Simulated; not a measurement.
# Be2F11Ba2Cs, r2SCAN: a self-consistent calculation at fixed positions

Program: an electronic-structure code (development build), plane waves with its own PAW datasets. The cell is a known structure type with other elements put in, at an estimated volume. It was generated, and needn't be a real material.

## Input

Lengths are in Å, energies in eV and positions fractional. Keys for the starting density, mixing and convergence are left out.

```yaml
crystal:
  lattice:
    - [0.0, 5.997354, 0.0]
    - [5.997354, 0.0, 0.0]
    - [2.998677, 2.998677, -7.47686]
  atoms:
    - { symbol: Be, position: [0.6258, 0.6258, 0.7484] }
    - { symbol: Be, position: [0.3742, 0.3742, 0.2516] }
    - { symbol: F, position: [0.5865, 0.5865, 0.269] }
    - { symbol: F, position: [0.5865, 0.1445, 0.269] }
    - { symbol: F, position: [0.1445, 0.1445, 0.269] }
    - { symbol: F, position: [0.1445, 0.5865, 0.269] }
    - { symbol: F, position: [0.4135, 0.8555, 0.731] }
    - { symbol: F, position: [0.4135, 0.4135, 0.731] }
    - { symbol: F, position: [0.8555, 0.4135, 0.731] }
    - { symbol: F, position: [0.8555, 0.8555, 0.731] }
    - { symbol: F, position: [0.2485, 0.2485, 0.503] }
    - { symbol: F, position: [0.7515, 0.7515, 0.497] }
    - { symbol: F, position: [0.5, 0.5, 0.0] }
    - { symbol: Ba, position: [0.75, 0.25, 0.5] }
    - { symbol: Ba, position: [0.25, 0.75, 0.5] }
    - { symbol: Cs, position: [0.0, 0.0, 0.0] }
kpoints:
  mp_grid: { grid: [3, 3, 3], shift: [0.0, 0.0, 0.0] }
magnetization:
  spin_polarized: false
scf:
  occupations: { method: tetrahedron }
  lower_state_search: "off"
hamiltonian:
  pseudopotentials: { kind: paw }
  xc: r2scan
basis:
  ecutwfc: 500
```

## Result

- Free energy: -26725.3980 eV per cell, -1670.3374 eV per atom (its zero depends on the PAW datasets)
- Valence electrons: 110
- k-points at the start of the run: 6
- Spin: not polarised

Electrons near each atom are the smooth valence density's integral over a sphere (radii in Å: Be 1.31, F 0.96, Ba 1.40, Cs 1.40). The spheres may overlap, only waves up to 11 Å⁻¹ are summed, and the values aren't ionic charges.

| Atom | Electrons |
|---|---|
| Be 1 | 2.34 |
| Be 2 | 2.34 |
| F 3 | 6.67 |
| F 4 | 6.67 |
| F 5 | 6.67 |
| F 6 | 6.67 |
| F 7 | 6.67 |
| F 8 | 6.67 |
| F 9 | 6.67 |
| F 10 | 6.67 |
| F 11 | 6.65 |
| F 12 | 6.65 |
| F 13 | 6.63 |
| Ba 14 | 7.32 |
| Ba 15 | 7.32 |
| Cs 16 | 6.67 |

Long-wave Fourier components of the smooth valence density, as its integral over the cell times exp(-iG·r), in electrons:

| h k l | d, Å | Re | Im |
|---|---|---|---|
| 0 0 1 | 7.477 | -22.0 | 0.00 |
| 0 1 0 | 5.566 | -8.14 | 0.00 |
| 0 1 1 | 5.566 | -8.14 | 0.00 |
| 1 0 0 | 5.566 | -8.14 | 0.00 |
| 1 0 1 | 5.566 | -8.14 | 0.00 |
| 1 1 1 | 4.241 | 16.0 | 0.00 |
| 1 -1 0 | 4.241 | 16.0 | 0.00 |
| 0 1 2 | 3.833 | 6.23 | 0.00 |
| 0 1 -1 | 3.833 | 6.23 | 0.00 |
| 1 0 2 | 3.833 | 6.23 | 0.00 |
| 1 0 -1 | 3.833 | 6.23 | 0.00 |
| 0 0 2 | 3.738 | -16.4 | 0.00 |
| 1 1 0 | 3.689 | 7.41 | 0.00 |
| 1 1 2 | 3.689 | 7.41 | 0.00 |

This state isn't known to be the ground state.
